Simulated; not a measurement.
# As7Zn2, a composed functional: a self-consistent calculation at fixed positions

Program: an electronic-structure code (development build), plane waves with its own PAW datasets. The cell is a known structure type with other elements put in, then strained and with its atoms displaced. It was generated, and needn't be a real material.

## Input

Lengths are in Å, energies in eV and positions fractional. Keys for the starting density, mixing and convergence are left out.

```yaml
crystal:
  lattice:
    - [0.086247, 4.237395, 0.034223]
    - [7.78395, -1.95649, 0.072261]
    - [2.558098, 0.003912, -6.329194]
  atoms:
    - { symbol: As, position: [0.156338, 0.295009, 0.422874] }
    - { symbol: As, position: [0.826544, 0.712432, 0.5836] }
    - { symbol: As, position: [0.020342, 0.00279, 0.011856] }
    - { symbol: Zn, position: [0.343312, 0.649853, 0.976623] }
    - { symbol: Zn, position: [0.679389, 0.34764, 0.030933] }
    - { symbol: As, position: [0.186333, 0.417896, 0.840747] }
    - { symbol: As, position: [0.811396, 0.582058, 0.178496] }
    - { symbol: As, position: [0.532662, 0.977749, 0.654851] }
    - { symbol: As, position: [0.518564, 0.025221, 0.331496] }
kpoints:
  mp_grid: { grid: [3, 2, 2], shift: [0, 0, 0] }
magnetization:
  spin_polarized: false
scf:
  occupations: { method: fermi_dirac }
hamiltonian:
  pseudopotentials: { kind: paw }
  xc: { exchange: pbe, correlation: pbe, exx: { coeff: 0.098 } }
basis:
  ecutwfc: 420
```

## Result

The hybrid ran on the mesh above. Its free energy and density were then corrected to a 5×3×3 mesh, by adding the change that a PBE run showed between the two meshes.

- Free energy: -40627.6622 eV per cell, -4514.1847 eV per atom (its zero depends on the PAW datasets)
- Valence electrons: 129
- k-points at the start of the run: 8
- Spin: not polarised

Electrons near each atom are the smooth valence density's integral over a sphere (radii in Å: As 1.40, Zn 1.40). The spheres may overlap, only waves up to 11 Å⁻¹ are summed, and the values aren't ionic charges.

| Atom | Electrons |
|---|---|
| As 1 | 13.53 |
| As 2 | 13.55 |
| As 3 | 13.52 |
| Zn 4 | 11.37 |
| Zn 5 | 11.40 |
| As 6 | 14.01 |
| As 7 | 13.97 |
| As 8 | 14.10 |
| As 9 | 14.13 |

Long-wave Fourier components of the smooth valence density, as its integral over the cell times exp(-iG·r), in electrons:

| h k l | d, Å | Re | Im |
|---|---|---|---|
| 0 1 0 | 7.285 | -3.00 | -0.44 |
| 0 0 1 | 6.357 | 10.2 | -2.44 |
| 0 1 1 | 5.992 | -25.5 | -1.29 |
| 1 0 0 | 4.115 | -0.06 | 3.67 |
| 0 1 -1 | 4.106 | -9.91 | -0.38 |
| 1 -1 0 | 4.019 | 0.00 | 4.12 |
| 0 2 1 | 3.817 | 2.50 | -2.47 |
| 0 2 0 | 3.643 | 18.8 | 0.03 |
| 1 0 1 | 3.602 | 18.5 | -4.72 |
| 1 -1 -1 | 3.589 | 20.6 | -3.73 |
| 0 1 2 | 3.403 | 22.6 | -4.92 |
| 1 0 -1 | 3.324 | -2.65 | -3.41 |
| 1 1 0 | 3.263 | -29.6 | 0.19 |
| 1 -1 1 | 3.233 | -14.8 | -1.11 |

This state isn't known to be the ground state.
